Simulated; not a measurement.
# Ba2O4Cl2In2, RPBE: a self-consistent calculation at fixed positions

Program: an electronic-structure code (development build), plane waves with its own PAW datasets. The cell is a known structure type with other elements put in, then strained and with its atoms displaced. It was generated, and needn't be a real material.

## Input

Lengths are in Å, energies in eV and positions fractional. Keys for the starting density, mixing and convergence are left out.

```yaml
crystal:
  lattice:
    - [5.875459, 0.039593, -0.031824]
    - [2.894431, -6.056146, 0.029195]
    - [0.030002, 0.038884, -5.532357]
  atoms:
    - { symbol: Ba, position: [0.870321, 0.24593, 0.722544] }
    - { symbol: Ba, position: [0.11046, 0.771629, 0.230506] }
    - { symbol: O, position: [0.2825, 0.021157, 0.000319] }
    - { symbol: O, position: [0.721324, 0.011158, 0.475941] }
    - { symbol: O, position: [0.70382, 0.003025, 0.989585] }
    - { symbol: O, position: [0.263806, 0.022263, 0.518435] }
    - { symbol: Cl, position: [0.247848, 0.492298, 0.743728] }
    - { symbol: Cl, position: [0.770691, 0.469066, 0.221511] }
    - { symbol: In, position: [0.545532, 0.863042, 0.748666] }
    - { symbol: In, position: [0.460259, 0.125314, 0.254305] }
kpoints:
  mp_grid: { grid: [4, 3, 3], shift: [0.5, 0.0, 0.0] }
magnetization:
  spin_polarized: false
scf:
  occupations: { method: fermi_dirac, width: 0.0972 }
  lower_state_search: "off"
hamiltonian:
  pseudopotentials: { kind: paw }
  xc: rpbe
basis:
  ecutwfc: 420
```

## Result

- Free energy: -27580.5371 eV per cell, -2758.0537 eV per atom (its zero depends on the PAW datasets)
- Energy extrapolated to zero smearing: -27580.5244 eV per cell
- Valence electrons: 84
- k-points at the start of the run: 18
- Spin: not polarised

Electrons near each atom are the smooth valence density's integral over a sphere (radii in Å: Ba 1.40, O 0.95, Cl 1.28, In 1.40). The spheres may overlap, only waves up to 11 Å⁻¹ are summed, and the values aren't ionic charges.

| Atom | Electrons |
|---|---|
| Ba 1 | 7.47 |
| Ba 2 | 7.42 |
| O 3 | 5.73 |
| O 4 | 5.77 |
| O 5 | 5.76 |
| O 6 | 5.71 |
| Cl 7 | 6.23 |
| Cl 8 | 6.24 |
| In 9 | 11.75 |
| In 10 | 12.11 |

Long-wave Fourier components of the smooth valence density, as its integral over the cell times exp(-iG·r), in electrons:

| h k l | d, Å | Re | Im |
|---|---|---|---|
| 0 1 0 | 6.075 | 27.2 | -3.10 |
| 0 0 1 | 5.532 | 0.22 | 0.24 |
| 1 0 0 | 5.318 | -13.7 | 0.74 |
| 1 1 0 | 5.261 | -12.9 | -0.07 |
| 0 1 -1 | 4.120 | 2.73 | 2.98 |
| 0 1 1 | 4.061 | -4.22 | 0.70 |
| 1 0 1 | 3.865 | -2.02 | -0.89 |
| 1 1 1 | 3.818 | 6.43 | -0.65 |
| 1 1 -1 | 3.806 | -8.89 | 0.41 |
| 1 0 -1 | 3.803 | 0.27 | 0.89 |
| 1 -1 0 | 3.356 | -16.8 | -0.35 |
| 1 2 0 | 3.313 | -14.1 | 0.68 |
| 0 2 0 | 3.038 | 16.8 | -0.90 |
| 2 1 0 | 2.937 | 11.3 | 0.50 |

This state isn't known to be the ground state.
